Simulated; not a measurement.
# F6Ni2, a composed functional: a self-consistent calculation at fixed positions

Program: an electronic-structure code (development build), plane waves with its own PAW datasets. The cell is a known structure type with other elements put in, at an estimated volume. It was generated, and needn't be a real material.

## Input

Lengths are in Å, energies in eV and positions fractional. Keys for the starting density, mixing and convergence are left out.

```yaml
crystal:
  lattice:
    - [2.174581, -1.555702, -3.932949]
    - [0.0, 2.673755, -3.932949]
    - [3.025759, 1.555702, 3.932949]
  atoms:
    - { symbol: F, position: [0.917, 0.583, 0.75] }
    - { symbol: F, position: [0.25, 0.917, 0.75] }
    - { symbol: F, position: [0.583, 0.25, 0.75] }
    - { symbol: F, position: [0.083, 0.417, 0.25] }
    - { symbol: F, position: [0.75, 0.083, 0.25] }
    - { symbol: F, position: [0.417, 0.75, 0.25] }
    - { symbol: Ni, position: [0.0, 0.0, 0.0] }
    - { symbol: Ni, position: [0.5, 0.5, 0.5] }
kpoints:
  mp_grid: { grid: [5, 5, 4], shift: [0.0, 0.0, 0.0] }
magnetization:
  spin_polarized: false
scf:
  occupations: { method: fermi_dirac }
  lower_state_search: "off"
hamiltonian:
  pseudopotentials: { kind: paw }
  xc: { exchange: r2scan, correlation: pbesol }
basis:
  ecutwfc: 500
```

## Result

- Free energy: -16564.1491 eV per cell, -2070.5186 eV per atom (its zero depends on the PAW datasets)
- Energy extrapolated to zero smearing: -16564.0573 eV per cell
- Valence electrons: 78
- k-points at the start of the run: 33
- Spin: not polarised

Electrons near each atom are the smooth valence density's integral over a sphere (radii in Å: F 0.96, Ni 1.38). The spheres may overlap, only waves up to 11 Å⁻¹ are summed, and the values aren't ionic charges.

| Atom | Electrons |
|---|---|
| F 1 | 6.70 |
| F 2 | 6.70 |
| F 3 | 6.70 |
| F 4 | 6.70 |
| F 5 | 6.70 |
| F 6 | 6.70 |
| Ni 7 | 17.93 |
| Ni 8 | 17.93 |

Long-wave Fourier components of the smooth valence density, as its integral over the cell times exp(-iG·r), in electrons:

| h k l | d, Å | Re | Im |
|---|---|---|---|
| 0 1 -1 | 3.498 | 28.1 | 0.00 |
| 1 1 0 | 3.498 | 28.1 | 0.00 |
| 1 0 -1 | 3.498 | 28.1 | 0.00 |
| 1 0 1 | 2.581 | 24.6 | 0.00 |
| 0 1 1 | 2.581 | 24.6 | 0.00 |
| 1 1 -2 | 2.581 | 24.6 | 0.00 |
| 1 2 -1 | 2.378 | 9.56 | 0.00 |
| 1 -1 0 | 2.378 | 9.56 | 0.00 |
| 2 1 -1 | 2.378 | 9.56 | 0.00 |
| 0 0 2 | 2.208 | -3.82 | 0.00 |
| 1 2 -2 | 2.094 | -21.7 | 0.00 |
| 1 2 0 | 2.094 | 21.7 | 0.00 |
| 1 -1 1 | 2.094 | 21.7 | 0.00 |
| 2 1 0 | 2.094 | -21.7 | 0.00 |

This state isn't known to be the ground state.
